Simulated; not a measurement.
# Re4Pd4Se4, PBE: a self-consistent calculation at fixed positions

Program: an electronic-structure code (development build), plane waves with its own PAW datasets. The cell is a known structure type with other elements put in, then strained and with its atoms displaced. It was generated, and needn't be a real material.

## Input

Lengths are in Å, energies in eV and positions fractional. Keys for the starting density, mixing and convergence are left out.

```yaml
crystal:
  lattice:
    - [-0.036092, 4.58503, 4.584107]
    - [4.646874, -0.020819, 4.568834]
    - [4.673848, 4.596731, -0.047793]
  atoms:
    - { symbol: Re, position: [0.125455, 0.099728, 0.082106] }
    - { symbol: Re, position: [0.084345, 0.094825, 0.724149] }
    - { symbol: Re, position: [0.673763, 0.101187, 0.120947] }
    - { symbol: Re, position: [0.113722, 0.687212, 0.08449] }
    - { symbol: Pd, position: [0.339289, 0.373323, 0.391669] }
    - { symbol: Pd, position: [0.36671, 0.378284, 0.888687] }
    - { symbol: Pd, position: [0.86597, 0.36738, 0.370323] }
    - { symbol: Pd, position: [0.365697, 0.876702, 0.367844] }
    - { symbol: Se, position: [0.885217, 0.859422, 0.875672] }
    - { symbol: Se, position: [0.862269, 0.855562, 0.413586] }
    - { symbol: Se, position: [0.405856, 0.852578, 0.878862] }
    - { symbol: Se, position: [0.885003, 0.386239, 0.880925] }
kpoints:
  mp_grid: { grid: [4, 4, 4], shift: [0.0, 0.0, 0.5] }
magnetization:
  spin_polarized: false
scf:
  occupations: { method: fermi_dirac }
  lower_state_search: "off"
hamiltonian:
  pseudopotentials: { kind: paw }
  xc: pbe
basis:
  ecutwfc: 420
```

## Result

- Free energy: -93225.5589 eV per cell, -7768.7966 eV per atom (its zero depends on the PAW datasets)
- Energy extrapolated to zero smearing: -93225.4301 eV per cell
- Valence electrons: 196
- k-points at the start of the run: 32
- Spin: not polarised

Electrons near each atom are the smooth valence density's integral over a sphere (radii in Å: Re 1.40, Pd 1.40, Se 1.40). The spheres may overlap, only waves up to 11 Å⁻¹ are summed, and the values aren't ionic charges.

| Atom | Electrons |
|---|---|
| Re 1 | 14.94 |
| Re 2 | 15.10 |
| Re 3 | 14.46 |
| Re 4 | 15.03 |
| Pd 5 | 17.43 |
| Pd 6 | 17.58 |
| Pd 7 | 17.30 |
| Pd 8 | 17.43 |
| Se 9 | 16.77 |
| Se 10 | 15.64 |
| Se 11 | 16.27 |
| Se 12 | 16.39 |

Long-wave Fourier components of the smooth valence density, as its integral over the cell times exp(-iG·r), in electrons:

| h k l | d, Å | Re | Im |
|---|---|---|---|
| 0 0 1 | 5.375 | 25.1 | -9.55 |
| 1 0 0 | 5.357 | 22.6 | -15.5 |
| 0 1 0 | 5.334 | 19.0 | -8.83 |
| 1 1 1 | 5.302 | 18.6 | 9.89 |
| 0 1 1 | 4.678 | 6.54 | 0.14 |
| 1 0 1 | 4.601 | 8.66 | 0.08 |
| 1 1 0 | 4.600 | 4.83 | 0.01 |
| 1 0 -1 | 3.303 | 3.67 | -8.80 |
| 1 -1 0 | 3.284 | 2.03 | 3.00 |
| 1 1 2 | 3.277 | 4.80 | 6.03 |
| 0 1 -1 | 3.265 | 5.19 | -0.13 |
| 1 2 1 | 3.258 | 2.75 | 0.77 |
| 2 1 1 | 3.242 | 2.67 | -2.66 |
| 0 1 2 | 2.823 | -9.13 | -9.58 |

This state isn't known to be the ground state.
